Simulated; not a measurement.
# PZn2, PBE: a self-consistent calculation at fixed positions

Program: an electronic-structure code (development build), plane waves with its own PAW datasets. The cell is a known structure type with other elements put in, then strained and with its atoms displaced. It was generated, and needn't be a real material.

## Input

Lengths are in Å, energies in eV and positions fractional. Keys for the starting density, mixing and convergence are left out.

```yaml
crystal:
  lattice:
    - [0.04063, 2.788819, 2.808443]
    - [2.815413, 0.006807, 2.842266]
    - [2.832518, 2.839748, -0.010298]
  atoms:
    - { symbol: P, position: [0.994537, 0.024291, 0.989189] }
    - { symbol: Zn, position: [0.265922, 0.220698, 0.274658] }
    - { symbol: Zn, position: [0.756908, 0.704604, 0.771575] }
kpoints:
  mp_grid: { grid: [6, 6, 6], shift: [0.0, 0.0, 0.0] }
magnetization:
  spin_polarized: false
scf:
  occupations: { method: cold, width: 0.0258 }
  lower_state_search: "off"
hamiltonian:
  pseudopotentials: { kind: paw }
  xc: pbe
basis:
  ecutwfc: 420
```

## Result

- Free energy: -7393.0215 eV per cell, -2464.3405 eV per atom (its zero depends on the PAW datasets)
- Energy extrapolated to zero smearing: -7393.0215 eV per cell
- Valence electrons: 29
- k-points at the start of the run: 112
- Spin: not polarised

Electrons near each atom are the smooth valence density's integral over a sphere (radii in Å: P 1.39, Zn 1.40). The spheres may overlap, only waves up to 11 Å⁻¹ are summed, and the values aren't ionic charges.

| Atom | Electrons |
|---|---|
| P 1 | 4.95 |
| Zn 2 | 11.52 |
| Zn 3 | 11.54 |

Long-wave Fourier components of the smooth valence density, as its integral over the cell times exp(-iG·r), in electrons:

| h k l | d, Å | Re | Im |
|---|---|---|---|
| 0 0 1 | 3.280 | 1.97 | 0.18 |
| 1 1 1 | 3.265 | 3.69 | -0.08 |
| 0 1 0 | 3.254 | 1.22 | -0.55 |
| 1 0 0 | 3.202 | 1.57 | 0.11 |
| 1 1 0 | 2.830 | -14.5 | -2.83 |
| 1 0 1 | 2.810 | -14.3 | 3.67 |
| 0 1 1 | 2.803 | -14.6 | -1.58 |
| 0 1 -1 | 2.010 | 12.2 | 4.67 |
| 1 1 2 | 2.005 | 12.9 | -1.61 |
| 1 2 1 | 2.000 | 12.5 | 3.09 |
| 1 0 -1 | 1.983 | 12.9 | 0.92 |
| 2 1 1 | 1.979 | 12.8 | -0.68 |
| 1 -1 0 | 1.964 | 12.2 | -3.74 |
| 1 2 0 | 1.712 | 1.24 | 0.57 |

This state isn't known to be the ground state.
